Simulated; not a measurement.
# MoO6CoSr2, PBE: a self-consistent calculation at fixed positions

Program: an electronic-structure code (development build), plane waves with its own PAW datasets. The cell is strained, with displaced atoms. It was generated, and needn't be a real material.

## Input

Lengths are in Å, energies in eV and positions fractional. Keys for the starting density, mixing and convergence are left out.

```yaml
crystal:
  lattice:
    - [-0.039852, 3.976761, 4.066669]
    - [3.911039, 0.039198, 3.987619]
    - [3.974318, 3.960991, -0.024082]
  atoms:
    - { symbol: Mo, position: [0.997463, 0.002841, 0.008444] }
    - { symbol: O, position: [0.746439, 0.249888, 0.229006] }
    - { symbol: O, position: [0.261422, 0.753756, 0.256945] }
    - { symbol: O, position: [0.260582, 0.735628, 0.738876] }
    - { symbol: O, position: [0.77311, 0.257742, 0.731405] }
    - { symbol: O, position: [0.231165, 0.266699, 0.752287] }
    - { symbol: O, position: [0.746054, 0.748408, 0.256871] }
    - { symbol: Co, position: [0.498981, 0.508088, 0.506463] }
    - { symbol: Sr, position: [0.260927, 0.242288, 0.247869] }
    - { symbol: Sr, position: [0.763004, 0.735765, 0.760809] }
kpoints:
  mp_grid: { grid: [4, 4, 4], shift: [0.5, 0.0, 0.0] }
magnetization:
  spin_polarized: false
scf:
  occupations: { method: fermi_dirac }
  lower_state_search: "off"
hamiltonian:
  pseudopotentials: { kind: paw }
  xc: pbe
basis:
  ecutwfc: 420
```

## Result

- Free energy: -20581.5645 eV per cell, -2058.1565 eV per atom (its zero depends on the PAW datasets)
- Energy extrapolated to zero smearing: -20581.4826 eV per cell
- Valence electrons: 87
- k-points at the start of the run: 32
- Spin: not polarised

Electrons near each atom are the smooth valence density's integral over a sphere (radii in Å: Mo 1.40, O 0.95, Co 1.39, Sr 1.40). The spheres may overlap, only waves up to 11 Å⁻¹ are summed, and the values aren't ionic charges.

| Atom | Electrons |
|---|---|
| Mo 1 | 13.20 |
| O 2 | 5.72 |
| O 3 | 5.67 |
| O 4 | 5.68 |
| O 5 | 5.68 |
| O 6 | 5.66 |
| O 7 | 5.66 |
| Co 8 | 17.36 |
| Sr 9 | 8.01 |
| Sr 10 | 8.01 |

Long-wave Fourier components of the smooth valence density, as the integral over the cell of the density times exp(-iG·r), in electrons:

| h k l | d, Å | Re | Im |
|---|---|---|---|
| 1 0 0 | 4.650 | -3.73 | 0.03 |
| 0 0 1 | 4.626 | -4.39 | 0.09 |
| 1 1 1 | 4.590 | -4.55 | 0.80 |
| 0 1 0 | 4.530 | -5.79 | 0.57 |
| 1 1 0 | 4.038 | 21.4 | -2.07 |
| 0 1 1 | 3.962 | 21.5 | -4.75 |
| 1 0 1 | 3.949 | 21.5 | 2.42 |
| 1 0 -1 | 2.865 | 19.2 | -0.40 |
| 2 1 1 | 2.843 | 19.2 | 0.00 |
| 1 1 2 | 2.805 | 19.1 | -4.41 |
| 0 1 -1 | 2.804 | 18.9 | 1.27 |
| 1 2 1 | 2.792 | 18.7 | -4.09 |
| 1 -1 0 | 2.788 | 18.7 | 1.93 |
| 2 1 0 | 2.451 | -5.12 | 0.33 |

This state isn't known to be the ground state. Spin polarisation was switched off, and a magnetic state may lie much lower.
